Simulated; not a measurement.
# Cr2F4, LC-ωPBE: a self-consistent calculation at fixed positions

Program: an electronic-structure code (development build), plane waves with its own PAW datasets. The cell is strained, with displaced atoms. It was generated, and needn't be a real material.

## Input

Lengths are in Å, energies in eV and positions fractional. Keys for the starting density, mixing and convergence are left out.

```yaml
crystal:
  lattice:
    - [4.820012, 0.004548, -0.00309]
    - [0.004534, 4.774846, 0.005487]
    - [-0.406434, 0.003668, 3.531706]
  atoms:
    - { symbol: Cr, position: [0.033297, 0.002993, 0.988253], spin: 3.0 }
    - { symbol: Cr, position: [0.5193, 0.506308, 0.488003], spin: -3.0 }
    - { symbol: F, position: [0.273249, 0.283789, 0.01902] }
    - { symbol: F, position: [0.194885, 0.810539, 0.424788] }
    - { symbol: F, position: [0.733019, 0.700489, 0.98439] }
    - { symbol: F, position: [0.821268, 0.22227, 0.577948] }
kpoints:
  mp_grid: { grid: [4, 4, 5], shift: [0, 0, 0] }
magnetization:
  spin_polarized: true
scf:
  occupations: { method: fermi_dirac }
hamiltonian:
  pseudopotentials: { kind: paw }
  xc: lc_wpbe
basis:
  ecutwfc: 420
```

## Result

- Free energy: -9998.0169 eV per cell, -1666.3361 eV per atom (its zero depends on the PAW datasets)
- Energy extrapolated to zero smearing: -9998.0169 eV per cell
- Valence electrons: 56
- k-points at the start of the run: 42
- Spin: collinear
- Total spin moment of the cell: about 0.0 μB

Electrons near each atom are the smooth valence density's integral over a sphere (radii in Å: Cr 1.40, F 0.96). The spheres may overlap, only waves up to 11 Å⁻¹ are summed, and the values aren't ionic charges. The spin moments are the program's own, from other spheres that don't overlap.

| Atom | Electrons | Spin moment, μB |
|---|---|---|
| Cr 1 | 13.92 | 2.81 |
| Cr 2 | 12.89 | -3.15 |
| F 3 | 6.81 | 0.01 |
| F 4 | 6.78 | 0.03 |
| F 5 | 6.74 | -0.01 |
| F 6 | 6.77 | 0.01 |

Long-wave Fourier components of the smooth valence density, as its integral over the cell times exp(-iG·r), in electrons:

| h k l | d, Å | Re | Im |
|---|---|---|---|
| 1 0 0 | 4.788 | 3.28 | -1.20 |
| 0 1 0 | 4.775 | 0.25 | -0.30 |
| 0 0 1 | 3.531 | 1.35 | -0.05 |
| 1 1 0 | 3.385 | 20.2 | -5.97 |
| 1 -1 0 | 3.377 | 22.1 | -3.98 |
| 1 0 -1 | 3.012 | 18.9 | -4.45 |
| 0 1 1 | 2.842 | 16.3 | 0.42 |
| 0 1 -1 | 2.836 | 9.01 | -1.26 |
| 1 0 1 | 2.698 | 7.05 | -1.07 |
| 1 -1 -1 | 2.548 | 19.2 | -0.82 |
| 1 1 -1 | 2.547 | -18.8 | 0.38 |
| 2 0 0 | 2.394 | -0.72 | -4.17 |
| 0 2 0 | 2.387 | -0.06 | -0.09 |
| 1 1 1 | 2.352 | -15.9 | 0.54 |

This state isn't known to be the ground state. A hybrid can settle in a wrong state on a partly filled d or f shell, so these values are doubtful.
